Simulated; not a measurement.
# Na2Si2O2, r2SCAN: a self-consistent calculation at fixed positions

Program: an electronic-structure code (development build), plane waves with its own PAW datasets. The cell is a known structure type with other elements put in, then strained and with its atoms displaced. It was generated, and needn't be a real material.

## Input

Lengths are in Å, energies in eV and positions fractional. Keys for the starting density, mixing and convergence are left out.

```yaml
crystal:
  lattice:
    - [-2.084483, 3.284813, 3.53946]
    - [4.194638, 0.05013, -0.033105]
    - [2.166536, 3.410238, -3.611826]
  atoms:
    - { symbol: Na, position: [0.497305, 0.494555, 0.448176] }
    - { symbol: Na, position: [0.190266, 0.764813, 0.778773] }
    - { symbol: Si, position: [0.591923, 0.302489, 0.980815] }
    - { symbol: Si, position: [0.931048, 0.334471, 0.348645] }
    - { symbol: O, position: [0.195652, 0.961831, 0.256374] }
    - { symbol: O, position: [0.823179, 0.955783, 0.792722] }
kpoints:
  mp_grid: { grid: [4, 5, 4], shift: [0.0, 0.5, 0.5] }
magnetization:
  spin_polarized: false
scf:
  occupations: { method: cold, width: 0.0246 }
  lower_state_search: "off"
hamiltonian:
  pseudopotentials: { kind: paw }
  xc: r2scan
basis:
  ecutwfc: 500
```

## Result

- Free energy: -5387.9077 eV per cell, -897.9846 eV per atom (its zero depends on the PAW datasets)
- Energy extrapolated to zero smearing: -5387.9078 eV per cell
- Valence electrons: 38
- k-points at the start of the run: 40
- Spin: not polarised

Electrons near each atom are the smooth valence density's integral over a sphere (radii in Å: Na 1.40, Si 1.40, O 0.95). The spheres may overlap, only waves up to 11 Å⁻¹ are summed, and the values aren't ionic charges.

| Atom | Electrons |
|---|---|
| Na 1 | 8.39 |
| Na 2 | 8.31 |
| Si 3 | 2.98 |
| Si 4 | 2.94 |
| O 5 | 5.42 |
| O 6 | 5.41 |

Long-wave Fourier components of the smooth valence density, as its integral over the cell times exp(-iG·r), in electrons:

| h k l | d, Å | Re | Im |
|---|---|---|---|
| 0 0 1 | 4.927 | -3.69 | 3.34 |
| 1 0 0 | 4.825 | -0.51 | -5.34 |
| 1 -1 -1 | 3.637 | -2.20 | 3.43 |
| 0 1 1 | 3.592 | -0.15 | 4.40 |
| 0 1 0 | 3.589 | 2.00 | 6.45 |
| 1 0 -1 | 3.558 | 7.73 | -3.11 |
| 1 -1 0 | 3.516 | 3.03 | -5.20 |
| 1 0 1 | 3.346 | 3.90 | 4.77 |
| 1 -1 -2 | 2.560 | 7.70 | 0.66 |
| 2 -1 -1 | 2.503 | 14.5 | 2.07 |
| 0 1 2 | 2.502 | -14.4 | -9.42 |
| 0 1 -1 | 2.499 | 13.3 | -1.36 |
| 1 1 0 | 2.498 | 15.3 | 2.43 |
| 0 0 2 | 2.464 | -7.77 | 8.62 |

This state isn't known to be the ground state.
